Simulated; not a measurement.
# Ag2InLa, HSE06 with spin-orbit coupling: a self-consistent calculation at fixed positions

Program: an electronic-structure code (development build), plane waves with its own PAW datasets. The cell matches entry 1509645 of the Crystallography Open Database, at 1.047 times its volume per atom.

## Input

Lengths are in Å, energies in eV and positions fractional. Keys for the starting density, mixing and convergence are left out.

```yaml
crystal:
  lattice:
    - [0.0, 3.633697, 3.633697]
    - [3.633697, 0.0, 3.633697]
    - [3.633697, 3.633697, 0.0]
  atoms:
    - { symbol: Ag, position: [0.25, 0.25, 0.25] }
    - { symbol: Ag, position: [0.75, 0.75, 0.75] }
    - { symbol: In, position: [0.0, 0.0, 0.0] }
    - { symbol: La, position: [0.5, 0.5, 0.5] }
kpoints:
  mp_grid: { grid: [3, 3, 3], shift: [0, 0, 0] }
magnetization:
  noncollinear: true
  spin_orbit: true
scf:
  occupations: { method: fermi_dirac, width: 0.0651 }
hamiltonian:
  pseudopotentials: { kind: paw_fr }
  xc: hse06
basis:
  ecutwfc: 420
```

## Result

The hybrid ran on the mesh above. Its free energy and density were then corrected to a 4×4×4 mesh, by adding the change that a PBE run showed between the two meshes.

- Free energy: -27040.1513 eV per cell, -6760.0378 eV per atom (its zero depends on the PAW datasets)
- Valence electrons: 62
- k-points at the start of the run: 4
- Spin: spinor wavefunctions, with every site's spin moment under 0.01 μB

Electrons near each atom are the smooth valence density's integral over a sphere (radii in Å: Ag 1.40, In 1.40, La 1.40). The spheres may overlap, only waves up to 11 Å⁻¹ are summed, and the values aren't ionic charges.

| Atom | Electrons |
|---|---|
| Ag 1 | 18.09 |
| Ag 2 | 18.09 |
| In 3 | 11.39 |
| La 4 | 8.16 |

Long-wave Fourier components of the smooth valence density, as its integral over the cell times exp(-iG·r), in electrons:

| h k l | d, Å | Re | Im |
|---|---|---|---|
| 0 0 1 | 4.196 | 3.42 | 0.00 |
| 0 1 0 | 4.196 | 3.42 | 0.00 |
| 1 0 0 | 4.196 | 3.42 | 0.00 |
| 1 1 1 | 4.196 | 3.42 | 0.00 |
| 0 1 1 | 3.634 | -14.5 | 0.00 |
| 1 0 1 | 3.634 | -14.5 | 0.00 |
| 1 1 0 | 3.634 | -14.5 | 0.00 |
| 1 -1 0 | 2.569 | 31.6 | 0.00 |
| 0 1 -1 | 2.569 | 31.6 | 0.00 |
| 1 0 -1 | 2.569 | 31.6 | 0.00 |
| 1 1 2 | 2.569 | 31.6 | 0.00 |
| 1 2 1 | 2.569 | 31.6 | 0.00 |
| 2 1 1 | 2.569 | 31.6 | 0.00 |
| 0 1 2 | 2.191 | 3.40 | 0.00 |

This state isn't known to be the ground state.
